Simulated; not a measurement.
# HSe, PBE with spin-orbit coupling: a self-consistent calculation at fixed positions

Program: an electronic-structure code (development build), plane waves with its own PAW datasets. The cell is a known structure type with other elements put in, at an estimated volume. It was generated, and needn't be a real material.

## Input

Lengths are in Å, energies in eV and positions fractional. Keys for the starting density, mixing and convergence are left out.

```yaml
crystal:
  lattice:
    - [0.0, 2.516204, 2.516204]
    - [2.516204, 0.0, 2.516204]
    - [2.516204, 2.516204, 0.0]
  atoms:
    - { symbol: H, position: [0.5, 0.5, 0.5] }
    - { symbol: Se, position: [0.0, 0.0, 0.0] }
kpoints:
  mp_grid: { grid: [6, 6, 6], shift: [0.0, 0.0, 0.0] }
magnetization:
  noncollinear: true
  spin_orbit: true
scf:
  occupations: { method: cold, width: 0.0193 }
hamiltonian:
  pseudopotentials: { kind: paw_fr }
  xc: pbe
basis:
  ecutwfc: 420
```

## Result

- Free energy: -5482.7450 eV per cell, -2741.3725 eV per atom (its zero depends on the PAW datasets)
- Energy extrapolated to zero smearing: -5482.7451 eV per cell
- Valence electrons: 17
- k-points at the start of the run: 16
- Spin: spinor wavefunctions, with every site's spin moment under 0.01 μB

Electrons near each atom are the smooth valence density's integral over a sphere (radii in Å: H 0.66, Se 1.40). The spheres may overlap, only waves up to 11 Å⁻¹ are summed, and the values aren't ionic charges.

| Atom | Electrons |
|---|---|
| H 1 | 0.42 |
| Se 2 | 14.53 |

Long-wave Fourier components of the smooth valence density, as its integral over the cell times exp(-iG·r), in electrons:

| h k l | d, Å | Re | Im |
|---|---|---|---|
| 0 0 1 | 2.905 | 10.0 | 0.00 |
| 0 1 0 | 2.905 | 10.0 | 0.00 |
| 1 0 0 | 2.905 | 10.0 | 0.00 |
| 1 1 1 | 2.905 | 10.0 | 0.00 |
| 0 1 1 | 2.516 | 9.94 | 0.00 |
| 1 0 1 | 2.516 | 9.94 | 0.00 |
| 1 1 0 | 2.516 | 9.94 | 0.00 |
| 1 2 1 | 1.779 | 7.13 | 0.00 |
| 2 1 1 | 1.779 | 7.13 | 0.00 |
| 0 1 -1 | 1.779 | 7.13 | 0.00 |
| 1 0 -1 | 1.779 | 7.13 | 0.00 |
| 1 1 2 | 1.779 | 7.13 | 0.00 |
| 1 -1 0 | 1.779 | 7.13 | 0.00 |
| 0 1 2 | 1.517 | 5.60 | 0.00 |

This state isn't known to be the ground state.
